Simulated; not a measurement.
# ReF6Rb2, ωPBEh: a self-consistent calculation at fixed positions

Program: an electronic-structure code (development build), plane waves with its own PAW datasets. The cell is strained, with displaced atoms. It was generated, and needn't be a real material.

## Input

Lengths are in Å, energies in eV and positions fractional. Keys for the starting density, mixing and convergence are left out.

```yaml
crystal:
  lattice:
    - [2.958115, 5.175143, 0.007221]
    - [-3.036253, 5.220256, -0.033835]
    - [0.032322, -0.012097, 4.685518]
  atoms:
    - { symbol: Re, position: [0.029701, 0.003179, 0.006605] }
    - { symbol: F, position: [0.304818, 0.834897, 0.185169] }
    - { symbol: F, position: [0.862972, 0.313859, 0.235643] }
    - { symbol: F, position: [0.847719, 0.83562, 0.205714] }
    - { symbol: F, position: [0.168492, 0.185622, 0.814098] }
    - { symbol: F, position: [0.152649, 0.684003, 0.764937] }
    - { symbol: F, position: [0.706666, 0.147588, 0.794939] }
    - { symbol: Rb, position: [0.336861, 0.30176, 0.310357] }
    - { symbol: Rb, position: [0.675954, 0.674496, 0.730806] }
kpoints:
  mp_grid: { grid: [2, 2, 3], shift: [0, 0, 0] }
magnetization:
  spin_polarized: false
scf:
  occupations: { method: fermi_dirac }
hamiltonian:
  pseudopotentials: { kind: paw }
  xc: wpbeh
basis:
  ecutwfc: 420
```

## Result

The hybrid ran on the mesh above. Its free energy and density were then corrected to a 4×4×4 mesh, by adding the change that a PBE run showed between the two meshes.

- Free energy: -22251.1764 eV per cell, -2472.3529 eV per atom (its zero depends on the PAW datasets)
- Valence electrons: 75
- k-points at the start of the run: 8
- Spin: not polarised

Electrons near each atom are the smooth valence density's integral over a sphere (radii in Å: Re 1.40, F 0.96, Rb 1.40). The spheres may overlap, only waves up to 11 Å⁻¹ are summed, and the values aren't ionic charges.

| Atom | Electrons |
|---|---|
| Re 1 | 14.90 |
| F 2 | 6.97 |
| F 3 | 6.78 |
| F 4 | 6.75 |
| F 5 | 6.81 |
| F 6 | 6.76 |
| F 7 | 6.77 |
| Rb 8 | 7.47 |
| Rb 9 | 7.46 |

Long-wave Fourier components of the smooth valence density, as its integral over the cell times exp(-iG·r), in electrons:

| h k l | d, Å | Re | Im |
|---|---|---|---|
| 0 1 0 | 5.226 | 14.5 | -0.68 |
| 1 1 0 | 5.197 | 11.0 | -1.81 |
| 1 0 0 | 5.159 | 16.2 | -2.39 |
| 0 0 1 | 4.685 | 17.8 | 0.06 |
| 0 1 -1 | 3.514 | 14.2 | 2.34 |
| 1 1 -1 | 3.489 | 13.2 | -2.86 |
| 1 0 1 | 3.485 | 11.7 | -3.06 |
| 1 1 1 | 3.471 | 9.36 | -4.41 |
| 0 1 1 | 3.464 | 12.8 | -0.34 |
| 1 0 -1 | 3.452 | 11.6 | -0.98 |
| 1 2 0 | 3.019 | 5.13 | 2.29 |
| 1 -1 0 | 2.997 | 6.09 | -0.58 |
| 2 1 0 | 2.980 | 5.33 | -2.09 |
| 0 2 0 | 2.613 | -14.4 | -0.74 |

This state isn't known to be the ground state.
